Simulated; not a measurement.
# H2Y, PBE0: a self-consistent calculation at fixed positions

Program: an electronic-structure code (development build), plane waves with its own PAW datasets. The cell is a known structure type with other elements put in, then strained and with its atoms displaced. It was generated, and needn't be a real material.

## Input

Lengths are in Å, energies in eV and positions fractional. Keys for the starting density, mixing and convergence are left out.

```yaml
crystal:
  lattice:
    - [-0.040387, 2.744642, 2.741905]
    - [2.69716, -0.025643, 2.727161]
    - [2.66577, 2.698507, 0.005748]
  atoms:
    - { symbol: H, position: [0.314127, 0.28974, 0.144271] }
    - { symbol: H, position: [0.828578, 0.67342, 0.708169] }
    - { symbol: "Y", position: [0.975132, 0.019209, 0.979417] }
kpoints:
  mp_grid: { grid: [3, 3, 4], shift: [0, 0, 0] }
magnetization:
  spin_polarized: false
scf:
  occupations: { method: fermi_dirac }
hamiltonian:
  pseudopotentials: { kind: paw }
  xc: pbe0
basis:
  ecutwfc: 420
```

## Result

The hybrid ran on the mesh above. Its free energy and density were then corrected to a 6×6×6 mesh, by adding the change that a PBE run showed between the two meshes.

- Free energy: -3884.5217 eV per cell, -1294.8406 eV per atom (its zero depends on the PAW datasets)
- Valence electrons: 13
- k-points at the start of the run: 19
- Spin: not polarised

Electrons near each atom are the smooth valence density's integral over a sphere (radii in Å: H 0.66, Y 1.40). The spheres may overlap, only waves up to 11 Å⁻¹ are summed, and the values aren't ionic charges.

| Atom | Electrons |
|---|---|
| H 1 | 0.67 |
| H 2 | 0.67 |
| Y 3 | 8.76 |

Long-wave Fourier components of the smooth valence density, as the integral over the cell of the density times exp(-iG·r), in electrons:

| h k l | d, Å | Re | Im |
|---|---|---|---|
| 1 0 0 | 3.183 | 5.49 | 0.83 |
| 0 1 0 | 3.160 | 4.82 | -0.71 |
| 1 1 1 | 3.120 | 5.49 | 0.91 |
| 0 0 1 | 3.111 | 5.59 | 0.83 |
| 1 0 1 | 2.734 | 3.14 | 1.32 |
| 1 1 0 | 2.732 | 3.42 | 0.61 |
| 0 1 1 | 2.701 | 3.49 | -0.74 |
| 1 -1 0 | 1.947 | 3.33 | 0.27 |
| 2 1 1 | 1.940 | 3.42 | 0.56 |
| 0 1 -1 | 1.925 | 3.29 | -0.90 |
| 1 0 -1 | 1.924 | 3.21 | -0.64 |
| 1 2 1 | 1.918 | 3.40 | 0.32 |
| 1 1 2 | 1.896 | 3.20 | 1.24 |
| 2 0 1 | 1.663 | 1.48 | 0.82 |

This state isn't known to be the ground state.
